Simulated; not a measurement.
# Zn2In4As4, r2SCAN: a self-consistent calculation at fixed positions

Program: an electronic-structure code (development build), plane waves with its own PAW datasets. The cell is a known structure type with other elements put in, at an estimated volume. It was generated, and needn't be a real material.

## Input

Lengths are in Å, energies in eV and positions fractional. Keys for the starting density, mixing and convergence are left out.

```yaml
crystal:
  lattice:
    - [4.009563, 0.0, 0.0]
    - [-2.004781, 3.472388, 0.0]
    - [0.0, 0.0, 17.278957]
  atoms:
    - { symbol: Zn, position: [0.0, 0.0, 0.0] }
    - { symbol: Zn, position: [0.0, 0.0, 0.5] }
    - { symbol: In, position: [0.6667, 0.3333, 0.17155] }
    - { symbol: In, position: [0.3334, 0.6667, 0.67155] }
    - { symbol: In, position: [0.6667, 0.3333, 0.32845] }
    - { symbol: In, position: [0.3333, 0.6666, 0.82845] }
    - { symbol: As, position: [0.3333, 0.6667, 0.10706] }
    - { symbol: As, position: [0.6666, 0.3333, 0.60706] }
    - { symbol: As, position: [0.3333, 0.6667, 0.39294] }
    - { symbol: As, position: [0.6667, 0.3334, 0.89294] }
kpoints:
  mp_grid: { grid: [5, 5, 1], shift: [0.0, 0.0, 0.0] }
magnetization:
  spin_polarized: false
scf:
  occupations: { method: fermi_dirac }
  lower_state_search: "off"
hamiltonian:
  pseudopotentials: { kind: paw }
  xc: r2scan
basis:
  ecutwfc: 500
```

## Result

- Free energy: -48556.8277 eV per cell, -4855.6828 eV per atom (its zero depends on the PAW datasets)
- Energy extrapolated to zero smearing: -48556.7952 eV per cell
- Valence electrons: 136
- k-points at the start of the run: 9
- Spin: not polarised

Electrons near each atom are the smooth valence density's integral over a sphere (radii in Å: Zn 1.40, In 1.40, As 1.40). The spheres may overlap, only waves up to 11 Å⁻¹ are summed, and the values aren't ionic charges.

| Atom | Electrons |
|---|---|
| Zn 1 | 10.77 |
| Zn 2 | 10.77 |
| In 3 | 11.64 |
| In 4 | 11.64 |
| In 5 | 11.64 |
| In 6 | 11.64 |
| As 7 | 14.20 |
| As 8 | 14.20 |
| As 9 | 14.20 |
| As 10 | 14.20 |

Long-wave Fourier components of the smooth valence density, as its integral over the cell times exp(-iG·r), in electrons:

| h k l | d, Å | Re | Im |
|---|---|---|---|
| 0 0 2 | 8.639 | 8.92 | 0.00 |
| 0 0 4 | 4.320 | -39.2 | 0.00 |
| 1 0 0 | 3.472 | -21.1 | 0.00 |
| 0 1 0 | 3.472 | -21.1 | 0.00 |
| 1 -1 0 | 3.472 | -21.1 | 0.00 |
| 1 0 1 | 3.404 | 1.99 | -0.01 |
| 1 0 -1 | 3.404 | -1.97 | 0.01 |
| 0 1 1 | 3.404 | -1.99 | -0.01 |
| 0 1 -1 | 3.404 | 1.97 | 0.01 |
| 1 -1 1 | 3.404 | -1.98 | 0.02 |
| 1 -1 -1 | 3.404 | 1.98 | -0.02 |
| 1 0 2 | 3.222 | 21.6 | 0.01 |
| 1 0 -2 | 3.222 | 21.6 | -0.01 |
| 0 1 2 | 3.222 | 21.6 | -0.01 |

This state isn't known to be the ground state.
